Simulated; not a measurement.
# Ba4Br8, r2SCAN: a self-consistent calculation at fixed positions

Program: an electronic-structure code (development build), plane waves with its own PAW datasets. The cell matches entry 1563114 of the Crystallography Open Database, at 1.020 times its volume per atom.

## Input

Lengths are in Å, energies in eV and positions fractional. Keys for the starting density, mixing and convergence are left out.

```yaml
crystal:
  lattice:
    - [8.331208, 0.0, 0.0]
    - [0.0, 4.993228, 0.0]
    - [0.0, 0.0, 9.9931]
  atoms:
    - { symbol: Ba, position: [0.2491, 0.25, 0.1179] }
    - { symbol: Ba, position: [0.2509, 0.75, 0.6179] }
    - { symbol: Ba, position: [0.7491, 0.25, 0.3821] }
    - { symbol: Ba, position: [0.7509, 0.75, 0.8821] }
    - { symbol: Br, position: [0.1431, 0.25, 0.4299] }
    - { symbol: Br, position: [0.3569, 0.75, 0.9299] }
    - { symbol: Br, position: [0.6431, 0.25, 0.0701] }
    - { symbol: Br, position: [0.8569, 0.75, 0.5701] }
    - { symbol: Br, position: [0.0287, 0.25, 0.8293] }
    - { symbol: Br, position: [0.4713, 0.75, 0.3293] }
    - { symbol: Br, position: [0.5287, 0.25, 0.6707] }
    - { symbol: Br, position: [0.9713, 0.75, 0.1707] }
kpoints:
  mp_grid: { grid: [2, 4, 2], shift: [0.0, 0.0, 0.0] }
magnetization:
  spin_polarized: false
scf:
  occupations: { method: fermi_dirac }
  lower_state_search: "off"
hamiltonian:
  pseudopotentials: { kind: paw }
  xc: r2scan
basis:
  ecutwfc: 500
```

## Result

- Free energy: -46231.2648 eV per cell, -3852.6054 eV per atom (its zero depends on the PAW datasets)
- Energy extrapolated to zero smearing: -46231.2648 eV per cell
- Valence electrons: 96
- k-points at the start of the run: 12
- Spin: not polarised

Electrons near each atom are the smooth valence density's integral over a sphere (radii in Å: Ba 1.40, Br 1.40). The spheres may overlap, only waves up to 11 Å⁻¹ are summed, and the values aren't ionic charges.

| Atom | Electrons |
|---|---|
| Ba 1 | 7.29 |
| Ba 2 | 7.29 |
| Ba 3 | 7.29 |
| Ba 4 | 7.29 |
| Br 5 | 6.17 |
| Br 6 | 6.17 |
| Br 7 | 6.17 |
| Br 8 | 6.17 |
| Br 9 | 6.11 |
| Br 10 | 6.11 |
| Br 11 | 6.11 |
| Br 12 | 6.11 |

Long-wave Fourier components of the smooth valence density, as its integral over the cell times exp(-iG·r), in electrons:

| h k l | d, Å | Re | Im |
|---|---|---|---|
| 1 0 1 | 6.399 | -2.07 | 0.00 |
| 1 0 -1 | 6.399 | -2.07 | 0.00 |
| 0 0 2 | 4.997 | 4.30 | 0.00 |
| 0 1 1 | 4.467 | -6.67 | 0.00 |
| 0 1 -1 | 4.467 | 6.67 | 0.00 |
| 1 0 2 | 4.285 | -7.79 | 0.00 |
| 1 0 -2 | 4.285 | 7.79 | 0.00 |
| 2 0 0 | 4.166 | -8.50 | 0.00 |
| 1 1 1 | 3.937 | -4.17 | 0.00 |
| 1 1 -1 | 3.937 | -4.17 | 0.00 |
| 1 -1 1 | 3.937 | 4.17 | 0.00 |
| 1 -1 -1 | 3.937 | 4.17 | 0.00 |
| 2 0 1 | 3.845 | -2.02 | 0.00 |
| 2 0 -1 | 3.845 | 2.02 | 0.00 |

This state isn't known to be the ground state.
